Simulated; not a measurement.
# F10Ag2B2Au, a composed functional: a self-consistent calculation at fixed positions

Program: an electronic-structure code (development build), plane waves with its own PAW datasets. The cell is a crystal's, with a point defect. It was generated, and needn't be a real material.

## Input

Lengths are in Å, energies in eV and positions fractional. Keys for the starting density, mixing and convergence are left out.

```yaml
crystal:
  lattice:
    - [7.06792, -0.026989, 0.00357]
    - [-0.026989, 7.080852, -0.052173]
    - [0.002137, -0.031241, 4.26486]
  atoms:
    - { symbol: F, position: [0.297389, 0.587284, 0.202006] }
    - { symbol: F, position: [0.943279, 0.320065, 0.208254] }
    - { symbol: F, position: [0.179805, 0.931905, 0.204213] }
    - { symbol: F, position: [0.580731, 0.200478, 0.200739] }
    - { symbol: F, position: [0.67988, 0.40698, 0.798169] }
    - { symbol: F, position: [0.097872, 0.681012, 0.816764] }
    - { symbol: F, position: [0.825722, 0.071916, 0.776507] }
    - { symbol: F, position: [0.413789, 0.839145, 0.824695] }
    - { symbol: F, position: [0.252433, 0.249093, 0.701491] }
    - { symbol: F, position: [0.744761, 0.74248, 0.321676] }
    - { symbol: Ag, position: [0.258495, 0.26264, 0.16517] }
    - { symbol: Ag, position: [0.761104, 0.745444, 0.810986] }
    - { symbol: B, position: [0.261066, 0.756672, 0.01428] }
    - { symbol: B, position: [0.764843, 0.238944, 0.992081] }
    - { symbol: Au, position: [0.095298, 0.035285, 0.701824] }
kpoints:
  mp_grid: { grid: [3, 3, 4], shift: [0.0, 0.5, 0.5] }
magnetization:
  spin_polarized: false
scf:
  occupations: { method: fermi_dirac }
  lower_state_search: "off"
hamiltonian:
  pseudopotentials: { kind: paw }
  xc: { exchange: r2scan, correlation: pbe }
total_charge: 1
basis:
  ecutwfc: 500
```

## Result

- Free energy: -36779.6623 eV per cell, -2451.9775 eV per atom (its zero depends on the PAW datasets)
- Energy extrapolated to zero smearing: -36779.5508 eV per cell
- Valence electrons: 132
- k-points at the start of the run: 18
- Spin: not polarised

Electrons near each atom are the smooth valence density's integral over a sphere (radii in Å: F 0.96, Ag 1.40, B 1.15, Au 1.40). The spheres may overlap, only waves up to 11 Å⁻¹ are summed, and the values aren't ionic charges.

| Atom | Electrons |
|---|---|
| F 1 | 6.80 |
| F 2 | 6.70 |
| F 3 | 6.78 |
| F 4 | 6.72 |
| F 5 | 6.72 |
| F 6 | 6.77 |
| F 7 | 6.83 |
| F 8 | 6.78 |
| F 9 | 6.81 |
| F 10 | 6.66 |
| Ag 11 | 17.91 |
| Ag 12 | 17.67 |
| B 13 | 4.30 |
| B 14 | 3.32 |
| Au 15 | 18.06 |

Long-wave Fourier components of the smooth valence density, as its integral over the cell times exp(-iG·r), in electrons:

| h k l | d, Å | Re | Im |
|---|---|---|---|
| 0 1 0 | 7.080 | 15.3 | -4.68 |
| 1 0 0 | 7.068 | 15.3 | -11.8 |
| 1 -1 0 | 5.021 | 32.5 | -7.23 |
| 1 1 0 | 4.983 | -8.19 | -8.94 |
| 0 0 1 | 4.264 | 22.9 | 14.3 |
| 0 1 -1 | 3.677 | 15.6 | -15.1 |
| 1 0 1 | 3.653 | -21.0 | 8.47 |
| 1 0 -1 | 3.650 | 13.6 | -13.9 |
| 0 1 1 | 3.630 | -24.6 | 14.5 |
| 0 2 0 | 3.540 | -32.3 | -3.05 |
| 2 0 0 | 3.534 | -40.3 | -11.3 |
| 1 -1 1 | 3.268 | 0.70 | 12.0 |
| 1 1 -1 | 3.256 | -11.1 | -4.51 |
| 1 -1 -1 | 3.233 | -11.3 | -11.1 |

This state isn't known to be the ground state.
